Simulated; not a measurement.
# K2La2Ti2O8, a composed functional: a self-consistent calculation at fixed positions

Program: an electronic-structure code (development build), plane waves with its own PAW datasets. The cell matches entry 2229871 of the Crystallography Open Database, at 0.980 times its volume per atom.

## Input

Lengths are in Å, energies in eV and positions fractional. Keys for the starting density, mixing and convergence are left out.

```yaml
crystal:
  lattice:
    - [3.81538, 0.0, 0.0]
    - [0.0, 3.81538, 0.0]
    - [0.0, 0.0, 13.377742]
  atoms:
    - { symbol: K, position: [0.25, 0.25, 0.595] }
    - { symbol: K, position: [0.75, 0.75, 0.405] }
    - { symbol: La, position: [0.25, 0.25, 0.89446] }
    - { symbol: La, position: [0.75, 0.75, 0.10554] }
    - { symbol: Ti, position: [0.75, 0.75, 0.74203] }
    - { symbol: Ti, position: [0.25, 0.25, 0.25797] }
    - { symbol: O, position: [0.75, 0.25, 0.7723] }
    - { symbol: O, position: [0.25, 0.75, 0.7723] }
    - { symbol: O, position: [0.25, 0.75, 0.2277] }
    - { symbol: O, position: [0.75, 0.25, 0.2277] }
    - { symbol: O, position: [0.25, 0.25, 0.3897] }
    - { symbol: O, position: [0.75, 0.75, 0.6103] }
    - { symbol: O, position: [0.25, 0.25, 0.0681] }
    - { symbol: O, position: [0.75, 0.75, 0.9319] }
kpoints:
  mp_grid: { grid: [5, 5, 2], shift: [0.0, 0.0, 0.5] }
magnetization:
  spin_polarized: false
scf:
  occupations: { method: fermi_dirac }
  lower_state_search: "off"
hamiltonian:
  pseudopotentials: { kind: paw }
  xc: { exchange: r2scan, correlation: pbesol }
basis:
  ecutwfc: 500
```

## Result

- Free energy: -25242.1528 eV per cell, -1803.0109 eV per atom (its zero depends on the PAW datasets)
- Energy extrapolated to zero smearing: -25242.1528 eV per cell
- Valence electrons: 112
- k-points at the start of the run: 6
- Spin: not polarised

Electrons near each atom are the smooth valence density's integral over a sphere (radii in Å: K 1.40, La 1.40, Ti 1.40, O 0.95). The spheres may overlap, only waves up to 11 Å⁻¹ are summed, and the values aren't ionic charges.

| Atom | Electrons |
|---|---|
| K 1 | 7.90 |
| K 2 | 7.90 |
| La 3 | 8.22 |
| La 4 | 8.22 |
| Ti 5 | 12.18 |
| Ti 6 | 12.18 |
| O 7 | 5.83 |
| O 8 | 5.83 |
| O 9 | 5.83 |
| O 10 | 5.83 |
| O 11 | 5.74 |
| O 12 | 5.74 |
| O 13 | 5.69 |
| O 14 | 5.69 |

Long-wave Fourier components of the smooth valence density, as its integral over the cell times exp(-iG·r), in electrons:

| h k l | d, Å | Re | Im |
|---|---|---|---|
| 0 0 1 | 13.378 | 5.79 | 0.00 |
| 0 0 2 | 6.689 | -23.4 | 0.00 |
| 0 0 3 | 4.459 | -0.09 | 0.00 |
| 0 1 1 | 3.669 | -13.8 | 0.00 |
| 0 1 -1 | 3.669 | 13.8 | 0.00 |
| 1 0 1 | 3.669 | -13.8 | 0.00 |
| 1 0 -1 | 3.669 | 13.8 | 0.00 |
| 0 0 4 | 3.344 | 4.50 | 0.00 |
| 0 1 2 | 3.314 | 2.65 | 0.00 |
| 0 1 -2 | 3.314 | -2.65 | 0.00 |
| 1 0 2 | 3.314 | 2.65 | 0.00 |
| 1 0 -2 | 3.314 | -2.65 | 0.00 |
| 0 1 3 | 2.899 | 13.8 | 0.00 |
| 0 1 -3 | 2.899 | -13.8 | 0.00 |

This state isn't known to be the ground state.
